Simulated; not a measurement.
# Sr2NaF6Eu, a composed functional: a self-consistent calculation at fixed positions

Program: an electronic-structure code (development build), plane waves with its own PAW datasets. The cell is a known structure type with other elements put in, then strained and with its atoms displaced. It was generated, and needn't be a real material.

## Input

Lengths are in Å, energies in eV and positions fractional. Keys for the starting density, mixing and convergence are left out.

```yaml
crystal:
  lattice:
    - [-0.075107, 4.400198, 4.31928]
    - [4.477882, -0.106604, 4.350778]
    - [4.383555, 4.337369, -0.012278]
  atoms:
    - { symbol: Sr, position: [0.256027, 0.26021, 0.264793] }
    - { symbol: Sr, position: [0.743565, 0.730578, 0.764593] }
    - { symbol: Na, position: [0.488728, 0.524021, 0.506613] }
    - { symbol: F, position: [0.754729, 0.226662, 0.242133] }
    - { symbol: F, position: [0.244519, 0.742913, 0.244575] }
    - { symbol: F, position: [0.249329, 0.75865, 0.740804] }
    - { symbol: F, position: [0.769552, 0.240679, 0.727851] }
    - { symbol: F, position: [0.244827, 0.241168, 0.755853] }
    - { symbol: F, position: [0.786649, 0.743217, 0.235499] }
    - { symbol: Eu, position: [0.004837, 0.0155, 0.004667] }
kpoints:
  mp_grid: { grid: [4, 4, 4], shift: [0.0, 0.5, 0.5] }
magnetization:
  spin_polarized: false
scf:
  occupations: { method: fermi_dirac, width: 0.1212 }
  lower_state_search: "off"
hamiltonian:
  pseudopotentials: { kind: paw }
  xc:
    exchange: { pbe: { weight: 1.0, kappa: 0.587, mu: 0.2353 } }
    correlation: pbesol
basis:
  ecutwfc: 420
```

## Result

- Free energy: -22252.5796 eV per cell, -2225.2580 eV per atom (its zero depends on the PAW datasets)
- Energy extrapolated to zero smearing: -22251.9800 eV per cell
- Valence electrons: 88
- k-points at the start of the run: 32
- Spin: not polarised

Electrons near each atom are the smooth valence density's integral over a sphere (radii in Å: Sr 1.40, Na 1.40, F 0.96, Eu 1.40). The spheres may overlap, only waves up to 11 Å⁻¹ are summed, and the values aren't ionic charges.

| Atom | Electrons |
|---|---|
| Sr 1 | 7.91 |
| Sr 2 | 7.91 |
| Na 3 | 8.58 |
| F 4 | 6.74 |
| F 5 | 6.72 |
| F 6 | 6.69 |
| F 7 | 6.69 |
| F 8 | 6.75 |
| F 9 | 6.72 |
| Eu 10 | 15.39 |

Long-wave Fourier components of the smooth valence density, as its integral over the cell times exp(-iG·r), in electrons:

| h k l | d, Å | Re | Im |
|---|---|---|---|
| 0 1 0 | 5.180 | 5.85 | -0.10 |
| 1 0 0 | 5.130 | 8.04 | -1.19 |
| 0 0 1 | 5.037 | 5.65 | -0.08 |
| 1 1 1 | 5.018 | 9.52 | -1.11 |
| 0 1 1 | 4.466 | 19.7 | -0.79 |
| 1 0 1 | 4.420 | 19.9 | -0.29 |
| 1 1 0 | 4.341 | 20.0 | -1.47 |
| 1 -1 0 | 3.203 | 15.4 | 2.01 |
| 1 2 1 | 3.119 | 14.6 | -4.81 |
| 0 1 -1 | 3.112 | 15.0 | -0.21 |
| 1 0 -1 | 3.106 | 15.2 | 2.33 |
| 1 1 2 | 3.083 | 14.9 | -7.92 |
| 2 1 1 | 3.082 | 15.0 | -1.17 |
| 0 2 1 | 2.717 | 2.29 | -0.12 |

This state isn't known to be the ground state.
